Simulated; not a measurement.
# MgF6Cr, r2SCAN: a self-consistent calculation at fixed positions

Program: an electronic-structure code (development build), plane waves with its own PAW datasets. The cell is a known structure type with other elements put in, at an estimated volume. It was generated, and needn't be a real material.

## Input

Lengths are in Å, energies in eV and positions fractional. Keys for the starting density, mixing and convergence are left out.

```yaml
crystal:
  lattice:
    - [3.425506, 1.977715, 2.224148]
    - [-3.425506, 1.977715, 2.224148]
    - [0.0, -3.955431, 2.224148]
  atoms:
    - { symbol: Mg, position: [0.5, 0.5, 0.5] }
    - { symbol: F, position: [0.26, 0.897, 0.26] }
    - { symbol: F, position: [0.26, 0.26, 0.897] }
    - { symbol: F, position: [0.897, 0.26, 0.26] }
    - { symbol: F, position: [0.74, 0.103, 0.74] }
    - { symbol: F, position: [0.103, 0.74, 0.74] }
    - { symbol: F, position: [0.74, 0.74, 0.103] }
    - { symbol: Cr, position: [0.0, 0.0, 0.0] }
kpoints:
  mp_grid: { grid: [4, 4, 4], shift: [0.0, 0.0, 0.0] }
magnetization:
  spin_polarized: false
scf:
  occupations: { method: fermi_dirac }
  lower_state_search: "off"
hamiltonian:
  pseudopotentials: { kind: paw }
  xc: r2scan
basis:
  ecutwfc: 500
```

## Result

- Free energy: -10170.0229 eV per cell, -1271.2529 eV per atom (its zero depends on the PAW datasets)
- Energy extrapolated to zero smearing: -10169.8607 eV per cell
- Valence electrons: 66
- k-points at the start of the run: 13
- Spin: not polarised

Electrons near each atom are the smooth valence density's integral over a sphere (radii in Å: Mg 1.40, F 0.96, Cr 1.40). The spheres may overlap, only waves up to 11 Å⁻¹ are summed, and the values aren't ionic charges.

| Atom | Electrons |
|---|---|
| Mg 1 | 8.26 |
| F 2 | 6.81 |
| F 3 | 6.81 |
| F 4 | 6.81 |
| F 5 | 6.81 |
| F 6 | 6.81 |
| F 7 | 6.81 |
| Cr 8 | 17.57 |

Long-wave Fourier components of the smooth valence density, as its integral over the cell times exp(-iG·r), in electrons:

| h k l | d, Å | Re | Im |
|---|---|---|---|
| 1 0 0 | 4.434 | 11.7 | 0.00 |
| 0 1 0 | 4.434 | 11.7 | 0.00 |
| 0 0 1 | 4.434 | 11.7 | 0.00 |
| 1 0 -1 | 3.425 | 13.5 | 0.00 |
| 1 -1 0 | 3.425 | 13.5 | 0.00 |
| 0 1 -1 | 3.425 | 13.5 | 0.00 |
| 0 1 1 | 2.908 | 17.0 | 0.00 |
| 1 0 1 | 2.908 | 17.0 | 0.00 |
| 1 1 0 | 2.908 | 17.0 | 0.00 |
| 1 1 -1 | 2.711 | 11.0 | 0.00 |
| 1 -1 1 | 2.711 | 11.0 | 0.00 |
| 1 -1 -1 | 2.711 | 11.0 | 0.00 |
| 1 1 1 | 2.224 | -22.1 | 0.00 |
| 2 0 0 | 2.217 | -1.78 | 0.00 |

This state isn't known to be the ground state.
